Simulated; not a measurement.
# Tl2BiSnSe4, B3LYP: a self-consistent calculation at fixed positions

Program: an electronic-structure code (development build), plane waves with its own PAW datasets. The cell is a known structure type with other elements put in, then strained and with its atoms displaced. It was generated, and needn't be a real material.

## Input

Lengths are in Å, energies in eV and positions fractional. Keys for the starting density, mixing and convergence are left out.

```yaml
crystal:
  lattice:
    - [-4.166281, 4.167239, 3.566045]
    - [4.161337, -4.166915, 3.559896]
    - [4.167976, 4.168611, -3.565667]
  atoms:
    - { symbol: Tl, position: [0.526143, 0.017602, 0.529693] }
    - { symbol: Tl, position: [0.974764, 0.486379, 0.463536] }
    - { symbol: Bi, position: [0.511526, 0.52177, 0.024784] }
    - { symbol: Sn, position: [0.974292, 0.985706, 0.986981] }
    - { symbol: Se, position: [0.40544, 0.411494, 0.393886] }
    - { symbol: Se, position: [0.576838, 0.929685, 0.955957] }
    - { symbol: Se, position: [0.080504, 0.099709, 0.663977] }
    - { symbol: Se, position: [0.958588, 0.602387, 0.013812] }
kpoints:
  mp_grid: { grid: [2, 2, 2], shift: [0, 0, 0] }
magnetization:
  spin_polarized: false
scf:
  occupations: { method: fermi_dirac }
hamiltonian:
  pseudopotentials: { kind: paw }
  xc: b3lyp
basis:
  ecutwfc: 420
```

## Result

The hybrid ran on the mesh above. Its free energy and density were then corrected to a 4×4×3 mesh, by adding the change that a BLYP run showed between the two meshes.

- Free energy: -63287.8673 eV per cell, -7910.9834 eV per atom (its zero depends on the PAW datasets)
- Valence electrons: 119
- k-points at the start of the run: 8
- Spin: not polarised

Electrons near each atom are the smooth valence density's integral over a sphere (radii in Å: Tl 1.40, Bi 1.40, Sn 1.40, Se 1.40). The spheres may overlap, only waves up to 11 Å⁻¹ are summed, and the values aren't ionic charges.

| Atom | Electrons |
|---|---|
| Tl 1 | 11.15 |
| Tl 2 | 11.14 |
| Bi 3 | 12.67 |
| Sn 4 | 12.21 |
| Se 5 | 14.88 |
| Se 6 | 15.03 |
| Se 7 | 14.94 |
| Se 8 | 14.95 |

Long-wave Fourier components of the smooth valence density, as its integral over the cell times exp(-iG·r), in electrons:

| h k l | d, Å | Re | Im |
|---|---|---|---|
| 0 0 1 | 5.893 | 12.2 | 4.67 |
| 1 -1 0 | 5.891 | 13.6 | 3.85 |
| 1 0 -1 | 5.418 | 4.55 | 7.26 |
| 1 0 0 | 5.417 | 1.21 | 1.43 |
| 0 1 -1 | 5.416 | 2.49 | 0.28 |
| 0 1 0 | 5.411 | 0.46 | -0.64 |
| 1 -1 1 | 4.168 | 0.74 | 1.33 |
| 1 -1 -1 | 4.165 | 10.6 | -0.99 |
| 1 1 -1 | 3.563 | -11.3 | 3.37 |
| 0 1 -2 | 3.304 | -5.00 | 26.2 |
| 1 0 -2 | 3.304 | -3.61 | 28.4 |
| 2 -1 0 | 3.303 | -1.42 | -34.7 |
| 2 -1 -1 | 3.303 | -2.53 | -29.6 |
| 1 0 1 | 3.303 | 3.40 | 25.7 |

This state isn't known to be the ground state.
